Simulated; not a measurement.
# NaTiF2, r2SCAN: a self-consistent calculation at fixed positions

Program: an electronic-structure code (development build), plane waves with its own PAW datasets. The cell is a known structure type with other elements put in, at an estimated volume. It was generated, and needn't be a real material.

## Input

Lengths are in Å, energies in eV and positions fractional. Keys for the starting density, mixing and convergence are left out.

```yaml
crystal:
  lattice:
    - [0.87469357, -3.11911723, 0.0]
    - [0.0, 1.68219955, -2.76842369]
    - [5.12400093, 3.11911723, 0.0]
  atoms:
    - { symbol: Na, position: [0.0, 0.0, 0.0] }
    - { symbol: Ti, position: [0.5, 0.5, 0.5] }
    - { symbol: F, position: [0.222, 0.778, 0.666] }
    - { symbol: F, position: [0.778, 0.222, 0.334] }
kpoints:
  mp_grid: { grid: [6, 6, 3], shift: [0.5, 0.5, 0.0] }
magnetization:
  spin_polarized: false
scf:
  occupations: { method: fermi_dirac }
  lower_state_search: "off"
hamiltonian:
  pseudopotentials: { kind: paw }
  xc: r2scan
basis:
  ecutwfc: 500
```

## Result

- Free energy: -5614.1197 eV per cell, -1403.5299 eV per atom (its zero depends on the PAW datasets)
- Energy extrapolated to zero smearing: -5614.0364 eV per cell
- Valence electrons: 35
- k-points at the start of the run: 33
- Spin: not polarised

Electrons near each atom are the smooth valence density's integral over a sphere (radii in Å: Na 1.40, Ti 1.40, F 0.96). The spheres may overlap, only waves up to 11 Å⁻¹ are summed, and the values aren't ionic charges.

| Atom | Electrons |
|---|---|
| Na 1 | 8.34 |
| Ti 2 | 11.25 |
| F 3 | 6.80 |
| F 4 | 6.80 |

Long-wave Fourier components of the smooth valence density, as its integral over the cell times exp(-iG·r), in electrons:

| h k l | d, Å | Re | Im |
|---|---|---|---|
| 0 0 1 | 5.700 | -8.64 | 0.00 |
| 0 0 2 | 2.850 | 8.22 | 0.00 |
| 1 0 0 | 2.768 | 1.22 | 0.00 |
| 1 -1 -1 | 2.768 | 1.23 | 0.00 |
| 0 1 0 | 2.768 | 1.22 | 0.00 |
| 1 0 -1 | 2.666 | 3.46 | 0.00 |
| 1 -1 0 | 2.666 | 3.46 | 0.00 |
| 0 1 1 | 2.666 | 3.46 | 0.00 |
| 0 1 -1 | 2.345 | 18.9 | 0.00 |
| 1 0 1 | 2.345 | 18.9 | 0.00 |
| 1 -1 -2 | 2.345 | 18.9 | 0.00 |
| 1 0 -2 | 2.169 | 6.96 | 0.00 |
| 0 1 2 | 2.169 | 6.96 | 0.00 |
| 1 -1 1 | 2.169 | 6.96 | 0.00 |

This state isn't known to be the ground state.
